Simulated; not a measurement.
# C4OSiH10, r2SCAN: a self-consistent calculation at fixed positions

Program: an electronic-structure code (development build), plane waves with its own PAW datasets. The system is an isolated atom, molecule or cluster in a periodic box.

## Input

Lengths are in Å, energies in eV and positions fractional. Keys for the starting density, mixing and convergence are left out.

```yaml
crystal:
  lattice:
    - [12.389675, 0.0, 0.0]
    - [0.0, 13.890785, 0.0]
    - [0.0, 0.0, 12.354641]
  atoms:
    - { symbol: C, position: [0.58763029, 0.655823968, 0.415228559] }
    - { symbol: O, position: [0.609338222, 0.551632175, 0.414857662] }
    - { symbol: C, position: [0.536406856, 0.51400534, 0.493533721] }
    - { symbol: C, position: [0.581324391, 0.497791238, 0.589281963] }
    - { symbol: Si, position: [0.397322065, 0.479878755, 0.449727565] }
    - { symbol: C, position: [0.40794333, 0.354157335, 0.39197475] }
    - { symbol: H, position: [0.513744568, 0.675615024, 0.40892917] }
    - { symbol: H, position: [0.620511467, 0.678082021, 0.5066691] }
    - { symbol: H, position: [0.639220315, 0.696992313, 0.363143182] }
    - { symbol: H, position: [0.660280471, 0.520741234, 0.616577891] }
    - { symbol: H, position: [0.53411185, 0.460807839, 0.659317107] }
    - { symbol: H, position: [0.352039052, 0.552228667, 0.389021593] }
    - { symbol: H, position: [0.339719529, 0.472861794, 0.556574529] }
    - { symbol: H, position: [0.47518792, 0.350804203, 0.343844861] }
    - { symbol: H, position: [0.342287808, 0.355244571, 0.340682893] }
    - { symbol: H, position: [0.398073312, 0.303007687, 0.445414595] }
kpoints:
  mp_grid: { grid: [1, 1, 1], shift: [0.0, 0.0, 0.0] }
magnetization:
  spin_polarized: false
scf:
  occupations: { method: fixed }
  lower_state_search: "off"
hamiltonian:
  pseudopotentials: { kind: paw }
  xc: r2scan
basis:
  ecutwfc: 500
```

## Result

- Free energy: -2371.5034 eV per cell, -148.2190 eV per atom (its zero depends on the PAW datasets)
- Valence electrons: 36
- k-points at the start of the run: 1
- Spin: not polarised

Electrons near each atom are the smooth valence density's integral over a sphere (radii in Å: C 1.06, O 0.95, Si 1.40, H 0.66). The spheres may overlap, only waves up to 11 Å⁻¹ are summed, and the values aren't ionic charges.

| Atom | Electrons |
|---|---|
| C 1 | 4.67 |
| O 2 | 5.91 |
| C 3 | 4.68 |
| C 4 | 4.53 |
| Si 5 | 4.35 |
| C 6 | 4.78 |
| H 7 | 1.07 |
| H 8 | 0.74 |
| H 9 | 0.91 |
| H 10 | 0.87 |
| H 11 | 0.79 |
| H 12 | 0.80 |
| H 13 | 0.73 |
| H 14 | 0.95 |
| H 15 | 0.95 |
| H 16 | 1.02 |

Long-wave Fourier components of the smooth valence density, as its integral over the cell times exp(-iG·r), in electrons:

| h k l | d, Å | Re | Im |
|---|---|---|---|
| 0 1 0 | 13.891 | -28.2 | 2.04 |
| 1 0 0 | 12.390 | -28.3 | 3.63 |
| 0 0 1 | 12.355 | -29.4 | -8.62 |
| 1 1 0 | 9.246 | 14.9 | -4.86 |
| 1 -1 0 | 9.246 | 29.5 | -1.72 |
| 0 1 1 | 9.232 | 23.7 | 2.61 |
| 0 1 -1 | 9.232 | 22.9 | -7.23 |
| 1 0 1 | 8.748 | 22.0 | 3.34 |
| 1 0 -1 | 8.748 | 24.5 | -9.84 |
| 1 1 1 | 7.403 | -11.9 | 4.55 |
| 1 1 -1 | 7.403 | -13.4 | 4.79 |
| 1 -1 1 | 7.403 | -22.8 | -6.21 |
| 1 -1 -1 | 7.403 | -25.6 | 8.26 |
| 0 2 0 | 6.945 | 12.8 | -2.75 |

This state isn't known to be the ground state.
